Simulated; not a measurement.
# As2Pd2Sr, PBE: a self-consistent calculation at fixed positions

Program: an electronic-structure code (development build), plane waves with its own PAW datasets. The cell is a known structure type with other elements put in, then strained and with its atoms displaced. It was generated, and needn't be a real material.

## Input

Lengths are in Å, energies in eV and positions fractional. Keys for the starting density, mixing and convergence are left out.

```yaml
crystal:
  lattice:
    - [0.005376, 4.254316, 0.018333]
    - [4.256136, 0.005376, 0.064867]
    - [2.056429, 2.10884, -4.903503]
  atoms:
    - { symbol: As, position: [0.372943, 0.401589, 0.210393] }
    - { symbol: As, position: [0.607961, 0.614353, 0.747946] }
    - { symbol: Pd, position: [0.763198, 0.285842, 0.475164] }
    - { symbol: Pd, position: [0.253137, 0.73507, 0.504626] }
    - { symbol: Sr, position: [0.996382, 0.965841, 0.995585] }
kpoints:
  mp_grid: { grid: [5, 5, 4], shift: [0.0, 0.5, 0.0] }
magnetization:
  spin_polarized: false
scf:
  occupations: { method: fermi_dirac }
  lower_state_search: "off"
hamiltonian:
  pseudopotentials: { kind: paw }
  xc: pbe
basis:
  ecutwfc: 420
```

## Result

- Free energy: -27205.1740 eV per cell, -5441.0348 eV per atom (its zero depends on the PAW datasets)
- Energy extrapolated to zero smearing: -27205.1460 eV per cell
- Valence electrons: 76
- k-points at the start of the run: 51
- Spin: not polarised

Electrons near each atom are the smooth valence density's integral over a sphere (radii in Å: As 1.40, Pd 1.40, Sr 1.40). The spheres may overlap, only waves up to 11 Å⁻¹ are summed, and the values aren't ionic charges.

| Atom | Electrons |
|---|---|
| As 1 | 14.49 |
| As 2 | 14.59 |
| Pd 3 | 17.56 |
| Pd 4 | 17.56 |
| Sr 5 | 8.17 |

Long-wave Fourier components of the smooth valence density, as its integral over the cell times exp(-iG·r), in electrons:

| h k l | d, Å | Re | Im |
|---|---|---|---|
| 0 0 1 | 4.943 | -20.0 | -1.33 |
| 0 1 0 | 3.952 | -16.7 | 2.52 |
| 1 0 0 | 3.920 | -10.2 | -0.95 |
| 1 0 1 | 3.896 | -9.48 | -2.99 |
| 0 1 1 | 3.866 | -8.64 | 0.14 |
| 1 1 1 | 3.012 | 1.11 | 5.32 |
| 1 -1 0 | 3.005 | 1.27 | 0.99 |
| 0 1 -1 | 2.644 | 18.4 | -1.68 |
| 1 0 -1 | 2.616 | 11.8 | -0.49 |
| 1 1 0 | 2.604 | 26.7 | -1.45 |
| 1 0 2 | 2.595 | 10.3 | 3.26 |
| 1 -1 1 | 2.585 | 26.9 | 1.73 |
| 0 1 2 | 2.568 | 14.9 | 3.35 |
| 1 -1 -1 | 2.550 | 24.6 | -1.81 |

This state isn't known to be the ground state.
